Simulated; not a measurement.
# B2Ga6S6, r2SCAN: a self-consistent calculation at fixed positions

Program: an electronic-structure code (development build), plane waves with its own PAW datasets. The cell is a known structure type with other elements put in, at an estimated volume. It was generated, and needn't be a real material.

## Input

Lengths are in Å, energies in eV and positions fractional. Keys for the starting density, mixing and convergence are left out.

```yaml
crystal:
  lattice:
    - [0.0, 6.435349, 0.0]
    - [5.723153, -3.217674, 0.0]
    - [-1.889679, 3.217674, -7.155386]
  atoms:
    - { symbol: B, position: [0.9217, 0.75, 0.75] }
    - { symbol: B, position: [0.0783, 0.25, 0.25] }
    - { symbol: Ga, position: [0.61623, 0.30978, 0.5043] }
    - { symbol: Ga, position: [0.81075, 0.19022, 0.9957] }
    - { symbol: Ga, position: [0.38377, 0.69022, 0.4957] }
    - { symbol: Ga, position: [0.18925, 0.80978, 0.0043] }
    - { symbol: S, position: [0.64347, 0.75, 0.75] }
    - { symbol: S, position: [0.35653, 0.25, 0.25] }
    - { symbol: Ga, position: [0.5, 0.5, 0.0] }
    - { symbol: Ga, position: [0.0, 0.0, 0.5] }
    - { symbol: S, position: [0.1934, 0.01779, 0.74679] }
    - { symbol: S, position: [0.9224, 0.48221, 0.75321] }
    - { symbol: S, position: [0.8066, 0.98221, 0.25321] }
    - { symbol: S, position: [0.0776, 0.51779, 0.24679] }
kpoints:
  mp_grid: { grid: [4, 3, 3], shift: [0.0, 0.0, 0.0] }
magnetization:
  spin_polarized: false
scf:
  occupations: { method: fermi_dirac }
  lower_state_search: "off"
hamiltonian:
  pseudopotentials: { kind: paw }
  xc: r2scan
basis:
  ecutwfc: 500
```

## Result

- Free energy: -28490.1856 eV per cell, -2035.0133 eV per atom (its zero depends on the PAW datasets)
- Energy extrapolated to zero smearing: -28490.1769 eV per cell
- Valence electrons: 120
- k-points at the start of the run: 19
- Spin: not polarised

Electrons near each atom are the smooth valence density's integral over a sphere (radii in Å: B 1.15, Ga 1.40, S 1.32). The spheres may overlap, only waves up to 11 Å⁻¹ are summed, and the values aren't ionic charges.

| Atom | Electrons |
|---|---|
| B 1 | 3.59 |
| B 2 | 3.59 |
| Ga 3 | 11.68 |
| Ga 4 | 11.68 |
| Ga 5 | 11.68 |
| Ga 6 | 11.68 |
| S 7 | 5.57 |
| S 8 | 5.57 |
| Ga 9 | 11.74 |
| Ga 10 | 11.74 |
| S 11 | 5.57 |
| S 12 | 5.57 |
| S 13 | 5.57 |
| S 14 | 5.57 |

Long-wave Fourier components of the smooth valence density, as its integral over the cell times exp(-iG·r), in electrons:

| h k l | d, Å | Re | Im |
|---|---|---|---|
| 1 -1 1 | 5.426 | 1.29 | 0.00 |
| 1 0 0 | 5.426 | 1.28 | 0.00 |
| 0 1 -1 | 5.045 | 3.98 | 0.00 |
| 1 -1 0 | 4.974 | 3.16 | 0.00 |
| 1 0 1 | 4.974 | -3.16 | 0.00 |
| 0 1 1 | 3.920 | -14.2 | 0.00 |
| 1 -1 2 | 3.875 | -7.39 | 0.00 |
| 1 0 -1 | 3.875 | 7.39 | 0.00 |
| 0 0 2 | 3.578 | 35.4 | 0.00 |
| 1 0 2 | 3.411 | -14.6 | 0.00 |
| 1 -1 -1 | 3.411 | -14.6 | 0.00 |
| 1 -2 1 | 3.282 | -45.2 | 0.00 |
| 1 1 0 | 3.282 | 45.2 | 0.00 |
| 2 -1 1 | 3.218 | -43.4 | 0.00 |

This state isn't known to be the ground state.
